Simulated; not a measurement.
# Co2C2O6, PBE +U: a self-consistent calculation at fixed positions

Program: an electronic-structure code (development build), plane waves with its own PAW datasets. The cell is a known structure type with other elements put in, then strained and with its atoms displaced. It was generated, and needn't be a real material.

## Input

Lengths are in Å, energies in eV and positions fractional. Keys for the starting density, mixing and convergence are left out.

```yaml
crystal:
  lattice:
    - [2.283382, 3.955497, -0.029918]
    - [-2.354228, 3.9964, -0.017594]
    - [-2.343768, 1.316482, 4.924398]
  atoms:
    - { symbol: Co, position: [0.027142, 0.98173, 0.986412] }
    - { symbol: Co, position: [0.513952, 0.99263, 0.506784] }
    - { symbol: C, position: [0.260886, 0.493927, 0.738488] }
    - { symbol: C, position: [0.743715, 0.473423, 0.250406] }
    - { symbol: O, position: [0.521152, 0.219694, 0.762379] }
    - { symbol: O, position: [0.237146, 0.803275, 0.723713] }
    - { symbol: O, position: [0.965432, 0.511683, 0.742213] }
    - { symbol: O, position: [0.463168, 0.781391, 0.255357] }
    - { symbol: O, position: [0.742861, 0.227404, 0.228705] }
    - { symbol: O, position: [0.059189, 0.481662, 0.26801] }
kpoints:
  mp_grid: { grid: [5, 5, 4], shift: [0.5, 0.0, 0.5] }
magnetization:
  spin_polarized: true
scf:
  occupations: { method: fermi_dirac, width: 0.0123 }
hamiltonian:
  pseudopotentials: { kind: paw }
  xc: pbe
  hubbard:
    projectors: all-electron-ortho-atomic
    sites: [{ species: Co, l: d, u_eff: 4.25 }]
    double_counting: amf
basis:
  ecutwfc: 420
```

## Result

- Free energy: -14158.5982 eV per cell, -1415.8598 eV per atom (its zero depends on the PAW datasets)
- Energy extrapolated to zero smearing: -14158.5982 eV per cell
- Valence electrons: 78
- k-points at the start of the run: 50
- Spin: collinear
- Total spin moment of the cell: about 0.0 μB

Electrons near each atom are the smooth valence density's integral over a sphere (radii in Å: Co 1.39, C 1.06, O 0.95). The spheres may overlap, only waves up to 11 Å⁻¹ are summed, and the values aren't ionic charges. The spin moments are the program's own, from other spheres that don't overlap.

| Atom | Electrons | Spin moment, μB |
|---|---|---|
| Co 1 | 16.44 | 0.83 |
| Co 2 | 16.64 | -0.83 |
| C 3 | 6.06 | 0.00 |
| C 4 | 5.47 | 0.00 |
| O 5 | 6.14 | 0.00 |
| O 6 | 5.94 | 0.00 |
| O 7 | 5.97 | 0.01 |
| O 8 | 5.87 | 0.00 |
| O 9 | 6.10 | 0.01 |
| O 10 | 5.79 | 0.00 |

Long-wave Fourier components of the smooth valence density, as the integral over the cell of the density times exp(-iG·r), in electrons:

| h k l | d, Å | Re | Im |
|---|---|---|---|
| 0 0 1 | 4.926 | -1.09 | 1.87 |
| 0 1 1 | 3.893 | -0.46 | 1.58 |
| 1 1 0 | 3.850 | 0.35 | 0.04 |
| 1 0 0 | 3.828 | -0.48 | -2.42 |
| 0 1 0 | 3.545 | 16.4 | 1.30 |
| 1 0 -1 | 3.516 | 15.5 | -2.84 |
| 1 1 1 | 3.483 | 16.9 | -1.14 |
| 0 1 2 | 2.724 | 32.0 | 2.93 |
| 1 1 -1 | 2.723 | 32.4 | -0.24 |
| 1 0 1 | 2.692 | 30.2 | -0.40 |
| 0 0 2 | 2.463 | -3.48 | -0.20 |
| 0 1 -1 | 2.386 | 1.35 | -2.69 |
| 1 0 -2 | 2.384 | -0.23 | -2.44 |
| 1 1 2 | 2.358 | -0.55 | -0.16 |

This state isn't known to be the ground state.
